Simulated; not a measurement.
# Ru4Te8, a composed functional: a self-consistent calculation at fixed positions

Program: an electronic-structure code (development build), plane waves with its own PAW datasets. The cell is a slab in vacuum. It was generated, and needn't be a real material.

## Input

Lengths are in Å, energies in eV and positions fractional. Keys for the starting density, mixing and convergence are left out.

```yaml
crystal:
  lattice:
    - [6.388676, 0.0, 0.0]
    - [-0.019429, -6.324768, 0.0]
    - [0.0, 0.0, 22.87574126]
  atoms:
    - { symbol: Ru, position: [0.999507, 0.957858, 0.50003794] }
    - { symbol: Ru, position: [0.48478, 0.980918, 0.62586045] }
    - { symbol: Ru, position: [0.977965, 0.47956, 0.62842734] }
    - { symbol: Ru, position: [0.528248, 0.51869, 0.47582181] }
    - { symbol: Te, position: [0.39165, 0.313542, 0.59917599] }
    - { symbol: Te, position: [0.849459, 0.571765, 0.52242885] }
    - { symbol: Te, position: [0.644217, 0.089403, 0.4470876] }
    - { symbol: Te, position: [0.118956, 0.836172, 0.37841276] }
    - { symbol: Te, position: [0.663209, 0.620176, 0.37157266] }
    - { symbol: Te, position: [0.120414, 0.401747, 0.44864839] }
    - { symbol: Te, position: [0.331056, 0.883389, 0.5308094] }
    - { symbol: Te, position: [0.915478, 0.145567, 0.58109741] }
kpoints:
  mp_grid: { grid: [3, 3, 1], shift: [0.0, 0.0, 0.0] }
magnetization:
  spin_polarized: false
scf:
  occupations: { method: fermi_dirac }
  lower_state_search: "off"
hamiltonian:
  pseudopotentials: { kind: paw }
  xc: { exchange: r2scan, correlation: pbe }
efield:
  axis: 3
  dipole_correction: true
  amplitude: 0.246
basis:
  ecutwfc: 500
```

## Result

- Free energy: -79505.1885 eV per cell, -6625.4324 eV per atom (its zero depends on the PAW datasets)
- Energy extrapolated to zero smearing: -79505.0156 eV per cell
- Valence electrons: 192
- k-points at the start of the run: 5
- Spin: not polarised

Electrons near each atom are the smooth valence density's integral over a sphere (radii in Å: Ru 1.40, Te 1.40). The spheres may overlap, only waves up to 11 Å⁻¹ are summed, and the values aren't ionic charges.

| Atom | Electrons |
|---|---|
| Ru 1 | 15.67 |
| Ru 2 | 15.27 |
| Ru 3 | 15.04 |
| Ru 4 | 15.21 |
| Te 5 | 14.27 |
| Te 6 | 14.40 |
| Te 7 | 14.02 |
| Te 8 | 13.93 |
| Te 9 | 13.96 |
| Te 10 | 14.08 |
| Te 11 | 14.38 |
| Te 12 | 14.41 |

Long-wave Fourier components of the smooth valence density, as its integral over the cell times exp(-iG·r), in electrons:

| h k l | d, Å | Re | Im |
|---|---|---|---|
| 0 0 1 | 22.876 | -164 | 9.83 |
| 0 0 2 | 11.438 | 95.3 | -14.4 |
| 0 0 3 | 7.625 | -23.6 | 11.3 |
| 1 0 0 | 6.389 | 7.14 | 4.36 |
| 0 1 0 | 6.325 | -1.94 | 2.60 |
| 1 0 1 | 6.153 | -2.03 | -4.55 |
| 1 0 -1 | 6.153 | -12.0 | -3.13 |
| 0 1 1 | 6.096 | 21.3 | 4.34 |
| 0 1 -1 | 6.096 | -19.9 | -6.09 |
| 0 0 4 | 5.719 | -18.3 | -1.70 |
| 1 0 2 | 5.578 | -0.56 | 2.90 |
| 1 0 -2 | 5.578 | 13.7 | 2.78 |
| 0 1 2 | 5.535 | -26.0 | -10.9 |
| 0 1 -2 | 5.535 | 29.8 | 6.86 |

This state isn't known to be the ground state.
